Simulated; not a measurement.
# Cl3F6, r2SCAN: a self-consistent calculation at fixed positions

Program: an electronic-structure code (development build), plane waves with its own PAW datasets. The cell is a crystal's, with a point defect. It was generated, and needn't be a real material.

## Input

Lengths are in Å, energies in eV and positions fractional. Keys for the starting density, mixing and convergence are left out.

```yaml
crystal:
  lattice:
    - [5.39008, -0.093521, -0.012355]
    - [-2.776031, 4.860629, 0.008904]
    - [-0.013665, 0.003482, 6.107471]
  atoms:
    - { symbol: Cl, position: [0.463399, 0.011853, 0.341718] }
    - { symbol: Cl, position: [0.005785, 0.471822, 0.660425] }
    - { symbol: F, position: [0.552823, 0.564287, 0.003271] }
    - { symbol: F, position: [0.42794, 0.256447, 0.196632] }
    - { symbol: F, position: [0.753283, 0.159593, 0.544134] }
    - { symbol: Cl, position: [0.857345, 0.594794, 0.890382] }
    - { symbol: F, position: [0.262723, 0.398233, 0.792271] }
    - { symbol: F, position: [0.153245, 0.743983, 0.461879] }
    - { symbol: F, position: [0.560535, 0.841648, 0.13201] }
kpoints:
  mp_grid: { grid: [4, 4, 3], shift: [0.0, 0.5, 0.5] }
magnetization:
  spin_polarized: false
scf:
  occupations: { method: gaussian, width: 0.0308 }
  lower_state_search: "off"
hamiltonian:
  pseudopotentials: { kind: paw }
  xc: r2scan
basis:
  ecutwfc: 500
```

## Result

- Free energy: -8083.9649 eV per cell, -898.2183 eV per atom (its zero depends on the PAW datasets)
- Energy extrapolated to zero smearing: -8083.9622 eV per cell
- Valence electrons: 63
- k-points at the start of the run: 24
- Spin: not polarised

Electrons near each atom are the smooth valence density's integral over a sphere (radii in Å: Cl 1.28, F 0.96). The spheres may overlap, only waves up to 11 Å⁻¹ are summed, and the values aren't ionic charges.

| Atom | Electrons |
|---|---|
| Cl 1 | 6.88 |
| Cl 2 | 7.07 |
| F 3 | 6.76 |
| F 4 | 6.69 |
| F 5 | 6.81 |
| Cl 6 | 6.73 |
| F 7 | 6.67 |
| F 8 | 6.81 |
| F 9 | 6.64 |

Long-wave Fourier components of the smooth valence density, as its integral over the cell times exp(-iG·r), in electrons:

| h k l | d, Å | Re | Im |
|---|---|---|---|
| 0 0 1 | 6.107 | 0.66 | -0.79 |
| 0 1 0 | 4.812 | -8.79 | 0.22 |
| 1 -1 0 | 4.771 | -8.35 | 0.40 |
| 1 0 0 | 4.634 | -10.8 | -0.95 |
| 0 1 1 | 3.781 | -7.12 | -10.8 |
| 0 1 -1 | 3.778 | -13.4 | 19.4 |
| 1 -1 -1 | 3.768 | 26.2 | -0.64 |
| 1 -1 1 | 3.752 | 14.9 | 2.02 |
| 1 0 -1 | 3.698 | -11.8 | -13.4 |
| 1 0 1 | 3.686 | -13.0 | 19.6 |
| 0 0 2 | 3.054 | 3.10 | -3.18 |
| 1 -2 0 | 2.799 | -10.2 | 5.72 |
| 1 1 0 | 2.716 | -5.03 | 6.78 |
| 2 -1 0 | 2.694 | -12.2 | -6.58 |

This state isn't known to be the ground state.
